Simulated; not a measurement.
# O2S2La2Cu2, r2SCAN +U: a self-consistent calculation at fixed positions

Program: an electronic-structure code (development build), plane waves with its own PAW datasets. The cell matches entry 1532334 of the Crystallography Open Database, at 1.043 times its volume per atom.

## Input

Lengths are in Å, energies in eV and positions fractional. Keys for the starting density, mixing and convergence are left out.

```yaml
crystal:
  lattice:
    - [4.0526774, 0.0, 0.0]
    - [0.0, 4.0526774, 0.0]
    - [0.0, 0.0, 8.63769685]
  atoms:
    - { symbol: O, position: [0.25, 0.75, 0.0] }
    - { symbol: O, position: [0.75, 0.25, 0.0] }
    - { symbol: S, position: [0.25, 0.25, 0.661] }
    - { symbol: S, position: [0.75, 0.75, 0.339] }
    - { symbol: La, position: [0.25, 0.25, 0.1478] }
    - { symbol: La, position: [0.75, 0.75, 0.8522] }
    - { symbol: Cu, position: [0.25, 0.75, 0.5], spin: 1.0 }
    - { symbol: Cu, position: [0.75, 0.25, 0.5], spin: 1.0 }
kpoints:
  mp_grid: { grid: [5, 5, 2], shift: [0.0, 0.0, 0.0] }
magnetization:
  spin_polarized: true
scf:
  occupations: { method: fermi_dirac, width: 0.0342 }
  lower_state_search: "off"
hamiltonian:
  pseudopotentials: { kind: paw }
  xc: r2scan
  hubbard:
    projectors: all-electron-ortho-atomic
    sites: [{ species: Cu, l: d, u: 6.93, j: 0.87 }]
basis:
  ecutwfc: 500
```

## Result

- Free energy: -28752.6667 eV per cell, -3594.0833 eV per atom (its zero depends on the PAW datasets)
- Energy extrapolated to zero smearing: -28752.6667 eV per cell
- Valence electrons: 84
- k-points at the start of the run: 12
- Spin: collinear, with every site's spin moment under 0.01 μB

Electrons near each atom are the smooth valence density's integral over a sphere (radii in Å: O 0.95, S 1.32, La 1.40, Cu 1.40). The spheres may overlap, only waves up to 11 Å⁻¹ are summed, and the values aren't ionic charges.

| Atom | Electrons |
|---|---|
| O 1 | 5.74 |
| O 2 | 5.74 |
| S 3 | 5.40 |
| S 4 | 5.40 |
| La 5 | 8.24 |
| La 6 | 8.24 |
| Cu 7 | 18.50 |
| Cu 8 | 18.50 |

Long-wave Fourier components of the smooth valence density, as its integral over the cell times exp(-iG·r), in electrons:

| h k l | d, Å | Re | Im |
|---|---|---|---|
| 0 0 1 | 8.638 | -19.3 | 0.00 |
| 0 0 2 | 4.319 | 36.7 | 0.00 |
| 0 1 1 | 3.669 | -2.53 | 0.00 |
| 0 1 -1 | 3.669 | 2.53 | 0.00 |
| 1 0 1 | 3.669 | -2.53 | 0.00 |
| 1 0 -1 | 3.669 | 2.53 | 0.00 |
| 0 1 2 | 2.955 | -12.1 | 0.00 |
| 0 1 -2 | 2.955 | 12.1 | 0.00 |
| 1 0 2 | 2.955 | -12.1 | 0.00 |
| 1 0 -2 | 2.955 | 12.1 | 0.00 |
| 0 0 3 | 2.879 | -22.0 | 0.00 |
| 1 1 0 | 2.866 | 25.3 | 0.00 |
| 1 -1 0 | 2.866 | -25.3 | 0.00 |
| 1 1 1 | 2.720 | -21.1 | 0.00 |

This state isn't known to be the ground state.
